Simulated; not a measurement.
# Sn8Hf4, r2SCAN: a self-consistent calculation at fixed positions

Program: an electronic-structure code (development build), plane waves with its own PAW datasets. The cell is a known structure type with other elements put in, at an estimated volume. It was generated, and needn't be a real material.

## Input

Lengths are in Å, energies in eV and positions fractional. Keys for the starting density, mixing and convergence are left out.

```yaml
crystal:
  lattice:
    - [0.0, 4.440092, 0.0]
    - [4.440092, 0.0, 0.0]
    - [2.220046, 2.220046, -13.962258]
  atoms:
    - { symbol: Sn, position: [0.25, 0.25, 0.5] }
    - { symbol: Sn, position: [0.0, 0.5, 0.0] }
    - { symbol: Sn, position: [0.5, 0.0, 0.0] }
    - { symbol: Sn, position: [0.75, 0.75, 0.5] }
    - { symbol: Sn, position: [0.414, 0.414, 0.172] }
    - { symbol: Sn, position: [0.164, 0.664, 0.672] }
    - { symbol: Sn, position: [0.336, 0.836, 0.328] }
    - { symbol: Sn, position: [0.586, 0.586, 0.828] }
    - { symbol: Hf, position: [0.074, 0.074, 0.852] }
    - { symbol: Hf, position: [0.824, 0.324, 0.352] }
    - { symbol: Hf, position: [0.676, 0.176, 0.648] }
    - { symbol: Hf, position: [0.926, 0.926, 0.148] }
kpoints:
  mp_grid: { grid: [4, 4, 2], shift: [0.0, 0.0, 0.5] }
magnetization:
  spin_polarized: false
scf:
  occupations: { method: fermi_dirac }
  lower_state_search: "off"
hamiltonian:
  pseudopotentials: { kind: paw }
  xc: r2scan
basis:
  ecutwfc: 500
```

## Result

- Free energy: -111241.5197 eV per cell, -9270.1266 eV per atom (its zero depends on the PAW datasets)
- Energy extrapolated to zero smearing: -111241.4107 eV per cell
- Valence electrons: 216
- k-points at the start of the run: 10
- Spin: not polarised

Electrons near each atom are the smooth valence density's integral over a sphere (radii in Å: Sn 1.40, Hf 1.40). The spheres may overlap, only waves up to 11 Å⁻¹ are summed, and the values aren't ionic charges.

| Atom | Electrons |
|---|---|
| Sn 1 | 12.40 |
| Sn 2 | 12.40 |
| Sn 3 | 12.40 |
| Sn 4 | 12.40 |
| Sn 5 | 12.32 |
| Sn 6 | 12.32 |
| Sn 7 | 12.32 |
| Sn 8 | 12.32 |
| Hf 9 | 23.84 |
| Hf 10 | 23.84 |
| Hf 11 | 23.84 |
| Hf 12 | 23.84 |

Long-wave Fourier components of the smooth valence density, as the integral over the cell of the density times exp(-iG·r), in electrons:

| h k l | d, Å | Re | Im |
|---|---|---|---|
| 0 0 2 | 6.981 | -5.12 | 0.00 |
| 0 1 0 | 4.385 | 19.5 | -19.5 |
| 0 1 1 | 4.385 | 19.5 | 19.5 |
| 1 0 0 | 4.385 | 19.5 | 19.5 |
| 1 0 1 | 4.385 | 19.5 | -19.5 |
| 0 1 2 | 4.008 | 8.12 | -8.12 |
| 0 1 -1 | 4.008 | 8.12 | 8.12 |
| 1 0 2 | 4.008 | 8.12 | 8.12 |
| 1 0 -1 | 4.008 | 8.12 | -8.12 |
| 0 0 4 | 3.491 | -40.8 | 0.00 |
| 0 1 3 | 3.476 | -9.25 | -9.25 |
| 0 1 -2 | 3.476 | -9.25 | 9.25 |
| 1 0 3 | 3.476 | -9.25 | 9.25 |
| 1 0 -2 | 3.476 | -9.25 | -9.25 |

This state isn't known to be the ground state.
